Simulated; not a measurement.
# Cu2SmRe2, PBE with spin-orbit coupling: a self-consistent calculation at fixed positions

Program: an electronic-structure code (development build), plane waves with its own PAW datasets. The cell is a known structure type with other elements put in, at an estimated volume. It was generated, and needn't be a real material.

## Input

Lengths are in Å, energies in eV and positions fractional. Keys for the starting density, mixing and convergence are left out.

```yaml
crystal:
  lattice:
    - [0.0, 4.089704, 0.0]
    - [4.089704, 0.0, 0.0]
    - [2.044852, 2.044852, -4.842865]
  atoms:
    - { symbol: Cu, position: [0.75, 0.25, 0.5], spin: 1, spin_axis: [0.36252, 0.36252, -0.85858] }
    - { symbol: Cu, position: [0.25, 0.75, 0.5], spin: 1, spin_axis: [0.36252, 0.36252, -0.85858] }
    - { symbol: Sm, position: [0.0, 0.0, 0.0], spin: 5, spin_axis: [0.36252, 0.36252, -0.85858] }
    - { symbol: Re, position: [0.38, 0.38, 0.24], spin: 2, spin_axis: [0.36252, 0.36252, -0.85858] }
    - { symbol: Re, position: [0.62, 0.62, 0.76], spin: 2, spin_axis: [0.36252, 0.36252, -0.85858] }
kpoints:
  mp_grid: { grid: [5, 5, 4], shift: [0.5, 0.5, 0.5] }
magnetization:
  noncollinear: true
  spin_orbit: true
scf:
  occupations: { method: fermi_dirac }
hamiltonian:
  pseudopotentials: { kind: paw_fr }
  xc: pbe
basis:
  ecutwfc: 420
```

## Result

- Free energy: -43291.1430 eV per cell, -8658.2286 eV per atom (its zero depends on the PAW datasets)
- Energy extrapolated to zero smearing: -43290.9914 eV per cell
- Valence electrons: 84
- k-points at the start of the run: 30
- Spin: spinor wavefunctions
- Total spin moment of the cell: about (3.8, 3.8, 0.0) μB

Electrons near each atom are the smooth valence density's integral over a sphere (radii in Å: Cu 1.40, Sm 1.40, Re 1.40). The spheres may overlap, only waves up to 11 Å⁻¹ are summed, and the values aren't ionic charges. The spin moments are the program's own, under a smooth weight round each atom that overlaps its neighbours', so an atom can show some of a neighbour's spin and they needn't add up to the total.

| Atom | Electrons | Spin moment (x, y, z), μB |
|---|---|---|
| Cu 1 | 19.18 | 0.00, 0.00, 0.00 |
| Cu 2 | 19.18 | 0.00, 0.00, 0.00 |
| Sm 3 | 13.85 | 3.54, 3.54, 0.01 |
| Re 4 | 13.96 | -0.04, -0.04, 0.00 |
| Re 5 | 13.96 | -0.04, -0.04, 0.00 |

Long-wave Fourier components of the smooth valence density, as its integral over the cell times exp(-iG·r), in electrons:

| h k l | d, Å | Re | Im |
|---|---|---|---|
| 0 0 1 | 4.843 | -20.1 | 0.00 |
| 0 1 0 | 3.768 | -4.21 | 0.00 |
| 0 1 1 | 3.768 | -4.21 | 0.00 |
| 1 0 0 | 3.768 | -4.21 | 0.00 |
| 1 0 1 | 3.768 | -4.21 | 0.00 |
| 1 1 1 | 2.892 | -4.47 | 0.00 |
| 1 -1 0 | 2.892 | -4.46 | 0.00 |
| 0 1 2 | 2.534 | 15.7 | 0.00 |
| 0 1 -1 | 2.534 | 15.7 | 0.00 |
| 1 0 2 | 2.534 | 15.7 | 0.00 |
| 1 0 -1 | 2.534 | 15.7 | 0.00 |
| 1 1 0 | 2.483 | 34.2 | 0.00 |
| 1 1 2 | 2.483 | 34.2 | 0.00 |
| 1 -1 1 | 2.483 | 34.2 | 0.00 |

This state isn't known to be the ground state. An open f shell has many self-consistent states, and a run often ends in a higher one.
